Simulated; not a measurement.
# Rh2AlPr2, PBE: a self-consistent calculation at fixed positions

Program: an electronic-structure code (development build), plane waves with its own PAW datasets. The cell is a known structure type with other elements put in, then strained and with its atoms displaced. It was generated, and needn't be a real material.

## Input

Lengths are in Å, energies in eV and positions fractional. Keys for the starting density, mixing and convergence are left out.

```yaml
crystal:
  lattice:
    - [-2.133291, 2.863177, 4.474725]
    - [4.265066, 0.00803, -0.005906]
    - [2.144066, 2.863959, -4.470052]
  atoms:
    - { symbol: Rh, position: [0.683408, 0.551859, 0.679544] }
    - { symbol: Rh, position: [0.288536, 0.420025, 0.331785] }
    - { symbol: Al, position: [0.975792, 0.018532, 0.979651] }
    - { symbol: Pr, position: [0.327581, 0.801687, 0.712026] }
    - { symbol: Pr, position: [0.686454, 0.205312, 0.281389] }
kpoints:
  mp_grid: { grid: [4, 5, 4], shift: [0.5, 0.5, 0.0] }
magnetization:
  spin_polarized: false
scf:
  occupations: { method: fermi_dirac }
  lower_state_search: "off"
hamiltonian:
  pseudopotentials: { kind: paw }
  xc: pbe
basis:
  ecutwfc: 420
```

## Result

- Free energy: -27213.6812 eV per cell, -5442.7362 eV per atom (its zero depends on the PAW datasets)
- Energy extrapolated to zero smearing: -27213.2699 eV per cell
- Valence electrons: 63
- k-points at the start of the run: 40
- Spin: not polarised

Electrons near each atom are the smooth valence density's integral over a sphere (radii in Å: Rh 1.40, Al 1.40, Pr 1.40). The spheres may overlap, only waves up to 11 Å⁻¹ are summed, and the values aren't ionic charges.

| Atom | Electrons |
|---|---|
| Rh 1 | 16.63 |
| Rh 2 | 16.60 |
| Al 3 | 2.06 |
| Pr 4 | 10.56 |
| Pr 5 | 10.48 |

Long-wave Fourier components of the smooth valence density, as its integral over the cell times exp(-iG·r), in electrons:

| h k l | d, Å | Re | Im |
|---|---|---|---|
| 1 0 0 | 4.826 | -15.3 | -0.21 |
| 0 0 1 | 4.819 | -15.3 | 0.60 |
| 1 0 -1 | 4.469 | 14.9 | 4.29 |
| 1 -1 -1 | 3.853 | -18.1 | -0.93 |
| 0 1 0 | 3.845 | -17.6 | -2.29 |
| 0 1 1 | 3.427 | -11.0 | 0.12 |
| 1 -1 0 | 3.414 | 3.85 | 0.53 |
| 1 0 1 | 2.864 | -3.60 | -0.85 |
| 1 -1 -2 | 2.721 | 12.4 | -0.21 |
| 1 1 0 | 2.718 | 5.62 | -0.74 |
| 2 -1 -1 | 2.717 | 17.8 | 0.86 |
| 0 1 -1 | 2.709 | 23.5 | 1.46 |
| 2 0 -1 | 2.645 | 4.90 | -1.60 |
| 1 0 -2 | 2.642 | -3.76 | -2.39 |

This state isn't known to be the ground state.
